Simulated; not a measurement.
# Se4Si2, a composed functional: a self-consistent calculation at fixed positions

Program: an electronic-structure code (development build), plane waves with its own PAW datasets. The cell is a crystal's, with a point defect. It was generated, and needn't be a real material.

## Input

Lengths are in Å, energies in eV and positions fractional. Keys for the starting density, mixing and convergence are left out.

```yaml
crystal:
  lattice:
    - [-0.021395, 5.90783, -0.002496]
    - [6.269411, -0.022398, -0.029448]
    - [3.14784, 2.944831, -5.043877]
  atoms:
    - { symbol: Se, position: [0.215632, 0.123535, 0.98753] }
    - { symbol: Si, position: [0.792645, 0.875787, 0.995127] }
    - { symbol: Se, position: [0.302174, 0.63923, 0.987511] }
    - { symbol: Se, position: [0.694427, 0.396858, 0.994648] }
    - { symbol: Si, position: [0.257449, 0.246919, 0.489259] }
    - { symbol: Se, position: [0.760912, 0.762139, 0.491431] }
kpoints:
  mp_grid: { grid: [4, 4, 4], shift: [0.5, 0.0, 0.5] }
magnetization:
  spin_polarized: false
scf:
  occupations: { method: fermi_dirac }
  lower_state_search: "off"
hamiltonian:
  pseudopotentials: { kind: paw }
  xc:
    exchange: { pbe: { weight: 1.0, kappa: 0.723, mu: 0.2533 } }
    correlation: pbesol
basis:
  ecutwfc: 420
```

## Result

- Free energy: -23244.7117 eV per cell, -3874.1186 eV per atom (its zero depends on the PAW datasets)
- Energy extrapolated to zero smearing: -23244.6378 eV per cell
- Valence electrons: 72
- k-points at the start of the run: 32
- Spin: not polarised

Electrons near each atom are the smooth valence density's integral over a sphere (radii in Å: Se 1.40, Si 1.40). The spheres may overlap, only waves up to 11 Å⁻¹ are summed, and the values aren't ionic charges.

| Atom | Electrons |
|---|---|
| Se 1 | 14.69 |
| Si 2 | 2.61 |
| Se 3 | 14.67 |
| Se 4 | 14.70 |
| Si 5 | 2.64 |
| Se 6 | 14.66 |

Long-wave Fourier components of the smooth valence density, as its integral over the cell times exp(-iG·r), in electrons:

| h k l | d, Å | Re | Im |
|---|---|---|---|
| 0 1 1 | 5.343 | -8.64 | -17.3 |
| 0 1 0 | 5.298 | -7.13 | 5.61 |
| 1 0 1 | 5.096 | -4.21 | -22.7 |
| 1 0 0 | 5.092 | -4.67 | 0.14 |
| 0 0 1 | 5.028 | 27.2 | 1.76 |
| 1 -1 0 | 4.315 | 16.9 | -7.44 |
| 1 1 1 | 4.284 | 30.6 | -12.0 |
| 1 -1 -1 | 3.284 | -11.4 | -6.38 |
| 1 1 2 | 3.272 | 2.15 | -9.13 |
| 1 -1 1 | 3.265 | -11.2 | -7.29 |
| 1 1 0 | 3.249 | 1.07 | -9.03 |
| 0 2 1 | 3.135 | 14.8 | -11.3 |
| 0 1 2 | 2.967 | -7.06 | 4.39 |
| 2 0 1 | 2.954 | -15.5 | -7.01 |

This state isn't known to be the ground state.
